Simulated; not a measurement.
# Pt4V4, PBE +U: a self-consistent calculation at fixed positions

Program: an electronic-structure code (development build), plane waves with its own PAW datasets. The cell is strained, with displaced atoms. It was generated, and needn't be a real material.

## Input

Lengths are in Å, energies in eV and positions fractional. Keys for the starting density, mixing and convergence are left out.

```yaml
crystal:
  lattice:
    - [7.719499, 0.246596, 0.03752]
    - [0.123298, 3.793286, 0.043927]
    - [0.019104, 0.044734, 3.865588]
  atoms:
    - { symbol: Pt, position: [0.979544, 0.002564, 0.993641], spin: 0.0 }
    - { symbol: Pt, position: [0.51925, 0.973889, 0.026593], spin: 0.0 }
    - { symbol: Pt, position: [0.252886, 0.512446, 0.992669], spin: 0.0 }
    - { symbol: Pt, position: [0.75189, 0.504821, 0.005759], spin: 0.0 }
    - { symbol: V, position: [0.010523, 0.520423, 0.499111], spin: 2.0 }
    - { symbol: V, position: [0.519577, 0.501959, 0.51061], spin: 2.0 }
    - { symbol: V, position: [0.266831, 0.977837, 0.478198], spin: 2.0 }
    - { symbol: V, position: [0.764824, 0.979178, 0.434237], spin: 2.0 }
kpoints:
  mp_grid: { grid: [3, 5, 5], shift: [0.5, 0.0, 0.0] }
magnetization:
  spin_polarized: true
scf:
  occupations: { method: fermi_dirac }
hamiltonian:
  pseudopotentials: { kind: paw }
  xc: pbe
  hubbard:
    projectors: all-electron-ortho-atomic
    sites: [{ species: V, l: d, u_eff: 6.26 }]
basis:
  ecutwfc: 420
```

## Result

- Free energy: -61725.4237 eV per cell, -7715.6780 eV per atom (its zero depends on the PAW datasets)
- Energy extrapolated to zero smearing: -61725.3846 eV per cell
- Valence electrons: 124
- k-points at the start of the run: 38
- Spin: collinear
- Total spin moment of the cell: about -0.9 μB

Electrons near each atom are the smooth valence density's integral over a sphere (radii in Å: Pt 1.40, V 1.40). The spheres may overlap, only waves up to 11 Å⁻¹ are summed, and the values aren't ionic charges. The spin moments are the program's own, from other spheres that don't overlap.

| Atom | Electrons | Spin moment, μB |
|---|---|---|
| Pt 1 | 17.45 | 0.02 |
| Pt 2 | 17.46 | 0.00 |
| Pt 3 | 17.26 | -0.03 |
| Pt 4 | 17.60 | 0.07 |
| V 5 | 12.45 | -2.63 |
| V 6 | 12.41 | -2.47 |
| V 7 | 12.23 | 2.36 |
| V 8 | 12.69 | 2.12 |

Long-wave Fourier components of the smooth valence density, as its integral over the cell times exp(-iG·r), in electrons:

| h k l | d, Å | Re | Im |
|---|---|---|---|
| 1 0 0 | 7.707 | -0.18 | 4.81 |
| 0 0 1 | 3.865 | 14.4 | -6.24 |
| 2 0 0 | 3.854 | -0.72 | 1.17 |
| 0 1 0 | 3.787 | -0.33 | 7.31 |
| 1 1 0 | 3.488 | 0.59 | 1.38 |
| 1 0 1 | 3.467 | 3.69 | 4.80 |
| 1 0 -1 | 3.443 | -3.45 | 1.50 |
| 1 -1 0 | 3.315 | -0.37 | 3.56 |
| 2 1 0 | 2.792 | 8.99 | 5.04 |
| 2 0 1 | 2.741 | -1.15 | 4.05 |
| 0 1 1 | 2.736 | 1.52 | -6.62 |
| 2 0 -1 | 2.717 | -2.00 | -2.49 |
| 0 1 -1 | 2.675 | -0.10 | 5.28 |
| 1 1 1 | 2.622 | 1.84 | 3.34 |

This state isn't known to be the ground state.
